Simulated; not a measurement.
# Si4Gd4Co2, PBE: a self-consistent calculation at fixed positions

Program: an electronic-structure code (development build), plane waves with its own PAW datasets. The cell matches entry 1532881 of the Crystallography Open Database, at 1.023 times its volume per atom.

## Input

Lengths are in Å, energies in eV and positions fractional. Keys for the starting density, mixing and convergence are left out.

```yaml
crystal:
  lattice:
    - [0.0, 4.194172, 0.0]
    - [5.321319, -2.097086, 0.0]
    - [-0.382635, 2.097086, -8.873063]
  atoms:
    - { symbol: Si, position: [0.3495, 0.2641, 0.5651] }
    - { symbol: Si, position: [0.6505, 0.7359, 0.4349] }
    - { symbol: Gd, position: [0.18848, 0.27187, 0.89491] }
    - { symbol: Gd, position: [0.81152, 0.72813, 0.10509] }
    - { symbol: Gd, position: [0.99928, 0.67198, 0.67342] }
    - { symbol: Gd, position: [0.00072, 0.32802, 0.32658] }
    - { symbol: Co, position: [0.2726, 0.9222, 0.377] }
    - { symbol: Co, position: [0.7274, 0.0778, 0.623] }
    - { symbol: Si, position: [0.497, 0.8693, 0.8753] }
    - { symbol: Si, position: [0.503, 0.1307, 0.1247] }
kpoints:
  mp_grid: { grid: [5, 4, 2], shift: [0.5, 0.0, 0.0] }
magnetization:
  spin_polarized: false
scf:
  occupations: { method: gaussian, width: 0.0155 }
  lower_state_search: "off"
hamiltonian:
  pseudopotentials: { kind: paw }
  xc: pbe
basis:
  ecutwfc: 420
```

## Result

- Free energy: -50101.6635 eV per cell, -5010.1663 eV per atom (its zero depends on the PAW datasets)
- Energy extrapolated to zero smearing: -50101.6613 eV per cell
- Valence electrons: 122
- k-points at the start of the run: 22
- Spin: not polarised

Electrons near each atom are the smooth valence density's integral over a sphere (radii in Å: Si 1.40, Gd 1.40, Co 1.39). The spheres may overlap, only waves up to 11 Å⁻¹ are summed, and the values aren't ionic charges.

| Atom | Electrons |
|---|---|
| Si 1 | 3.47 |
| Si 2 | 3.47 |
| Gd 3 | 15.88 |
| Gd 4 | 15.88 |
| Gd 5 | 15.92 |
| Gd 6 | 15.92 |
| Co 7 | 16.75 |
| Co 8 | 16.75 |
| Si 9 | 3.41 |
| Si 10 | 3.41 |

Long-wave Fourier components of the smooth valence density, as its integral over the cell times exp(-iG·r), in electrons:

| h k l | d, Å | Re | Im |
|---|---|---|---|
| 0 0 1 | 8.873 | -14.0 | 0.00 |
| 0 1 0 | 5.316 | 12.5 | 0.00 |
| 0 1 -1 | 4.650 | -17.2 | 0.00 |
| 0 1 1 | 4.476 | -8.64 | 0.00 |
| 0 0 2 | 4.436 | -5.04 | 0.00 |
| 1 0 0 | 3.823 | 24.8 | 0.00 |
| 1 -1 1 | 3.823 | 24.7 | 0.00 |
| 1 0 1 | 3.798 | -5.91 | 0.00 |
| 1 -1 0 | 3.798 | -5.94 | 0.00 |
| 0 1 -2 | 3.481 | -16.4 | 0.00 |
| 0 1 2 | 3.336 | 27.5 | 0.00 |
| 1 0 -1 | 3.281 | 2.97 | 0.00 |
| 1 -1 2 | 3.281 | 2.96 | 0.00 |
| 1 0 2 | 3.233 | 32.9 | 0.00 |

This state isn't known to be the ground state.
